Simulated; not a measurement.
# Ta2I4O2, r2SCANh: a self-consistent calculation at fixed positions

Program: an electronic-structure code (development build), plane waves with its own PAW datasets. The cell matches entry 2004011 of the Crystallography Open Database, at 1.029 times its volume per atom.

## Input

Lengths are in Å, energies in eV and positions fractional. Keys for the starting density, mixing and convergence are left out.

```yaml
crystal:
  lattice:
    - [0.0, 3.899244, 0.0]
    - [7.724699, -1.949622, 0.0]
    - [1.994007, 0.0, -7.268909]
  atoms:
    - { symbol: Ta, position: [0.00031, 0.00062, 0.7074] }
    - { symbol: Ta, position: [0.99969, 0.99938, 0.2926] }
    - { symbol: I, position: [0.12782, 0.25564, 0.9322] }
    - { symbol: I, position: [0.87218, 0.74436, 0.0678] }
    - { symbol: I, position: [0.15473, 0.30946, 0.4143] }
    - { symbol: I, position: [0.84527, 0.69054, 0.5857] }
    - { symbol: O, position: [0.4977, 0.9954, 0.707] }
    - { symbol: O, position: [0.5023, 0.0046, 0.293] }
kpoints:
  mp_grid: { grid: [3, 1, 2], shift: [0, 0, 0] }
magnetization:
  spin_polarized: false
scf:
  occupations: { method: gaussian, width: 0.0109 }
hamiltonian:
  pseudopotentials: { kind: paw }
  xc: r2scanh
basis:
  ecutwfc: 500
```

## Result

The hybrid ran on the mesh above. Its free energy and density were then corrected to a 5×3×3 mesh, by adding the change that an r2SCAN run showed between the two meshes.

- Free energy: -51140.7791 eV per cell, -6392.5974 eV per atom (its zero depends on the PAW datasets)
- Valence electrons: 106
- k-points at the start of the run: 4
- Spin: not polarised

Electrons near each atom are the smooth valence density's integral over a sphere (radii in Å: Ta 1.40, I 1.40, O 0.95). The spheres may overlap, only waves up to 11 Å⁻¹ are summed, and the values aren't ionic charges.

| Atom | Electrons |
|---|---|
| Ta 1 | 11.29 |
| Ta 2 | 11.29 |
| I 3 | 15.14 |
| I 4 | 15.14 |
| I 5 | 15.16 |
| I 6 | 15.16 |
| O 7 | 5.80 |
| O 8 | 5.80 |

Long-wave Fourier components of the smooth valence density, as the integral over the cell of the density times exp(-iG·r), in electrons:

| h k l | d, Å | Re | Im |
|---|---|---|---|
| 0 1 0 | 7.449 | 21.8 | 0.00 |
| 0 0 1 | 7.269 | -7.37 | 0.00 |
| 0 1 1 | 6.066 | -2.52 | 0.00 |
| 0 1 -1 | 4.627 | 1.56 | 0.00 |
| 1 0 0 | 3.772 | 36.1 | 0.00 |
| 1 -1 0 | 3.772 | 36.1 | 0.00 |
| 0 2 1 | 3.741 | -6.43 | 0.00 |
| 0 2 0 | 3.725 | -15.4 | 0.00 |
| 0 1 2 | 3.672 | 10.7 | 0.00 |
| 0 0 2 | 3.635 | 4.86 | 0.00 |
| 1 0 1 | 3.444 | -0.73 | 0.00 |
| 1 -1 -1 | 3.444 | -0.73 | 0.00 |
| 1 0 -1 | 3.260 | 4.44 | 0.00 |
| 1 -1 1 | 3.260 | 4.44 | 0.00 |

This state isn't known to be the ground state.
